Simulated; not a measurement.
# Pt2Tl4, PBE with spin-orbit coupling: a self-consistent calculation at fixed positions

Program: an electronic-structure code (development build), plane waves with its own PAW datasets. The cell is a known structure type with other elements put in, at an estimated volume. It was generated, and needn't be a real material.

## Input

Lengths are in Å, energies in eV and positions fractional. Keys for the starting density, mixing and convergence are left out.

```yaml
crystal:
  lattice:
    - [6.07454, 0.0, 0.0]
    - [-3.03727, 5.26071, 0.0]
    - [0.0, 0.0, 7.935299]
  atoms:
    - { symbol: Pt, position: [0.3333, 0.6667, 0.25] }
    - { symbol: Pt, position: [0.6666, 0.3333, 0.75] }
    - { symbol: Tl, position: [0.0, 0.0, 0.0] }
    - { symbol: Tl, position: [0.0, 0.0, 0.5] }
    - { symbol: Tl, position: [0.6667, 0.3333, 0.25] }
    - { symbol: Tl, position: [0.3334, 0.6667, 0.75] }
kpoints:
  mp_grid: { grid: [4, 4, 3], shift: [0.0, 0.0, 0.5] }
magnetization:
  noncollinear: true
  spin_orbit: true
scf:
  occupations: { method: cold, width: 0.048 }
hamiltonian:
  pseudopotentials: { kind: paw_fr }
  xc: pbe
basis:
  ecutwfc: 420
```

## Result

- Free energy: -71029.7566 eV per cell, -11838.2928 eV per atom (its zero depends on the PAW datasets)
- Energy extrapolated to zero smearing: -71029.7570 eV per cell
- Valence electrons: 88
- k-points at the start of the run: 14
- Spin: spinor wavefunctions, with every site's spin moment under 0.01 μB

Electrons near each atom are the smooth valence density's integral over a sphere (radii in Å: Pt 1.40, Tl 1.40). The spheres may overlap, only waves up to 11 Å⁻¹ are summed, and the values aren't ionic charges.

| Atom | Electrons |
|---|---|
| Pt 1 | 16.56 |
| Pt 2 | 16.56 |
| Tl 3 | 11.09 |
| Tl 4 | 11.09 |
| Tl 5 | 11.10 |
| Tl 6 | 11.10 |

Long-wave Fourier components of the smooth valence density, as its integral over the cell times exp(-iG·r), in electrons:

| h k l | d, Å | Re | Im |
|---|---|---|---|
| 0 1 0 | 5.261 | -5.08 | 0.00 |
| 1 0 0 | 5.261 | -5.10 | 0.00 |
| 1 -1 0 | 5.261 | -5.10 | 0.00 |
| 0 1 1 | 4.385 | 8.31 | 0.00 |
| 0 1 -1 | 4.385 | -8.31 | 0.00 |
| 1 0 1 | 4.385 | -8.31 | -0.01 |
| 1 0 -1 | 4.385 | 8.31 | 0.01 |
| 1 -1 1 | 4.385 | 8.31 | 0.01 |
| 1 -1 -1 | 4.385 | -8.31 | -0.01 |
| 0 0 2 | 3.968 | -26.8 | 0.00 |
| 0 1 2 | 3.168 | 33.2 | 0.00 |
| 0 1 -2 | 3.168 | 33.2 | 0.00 |
| 1 0 2 | 3.168 | 33.2 | 0.00 |
| 1 0 -2 | 3.168 | 33.2 | 0.00 |

This state isn't known to be the ground state.
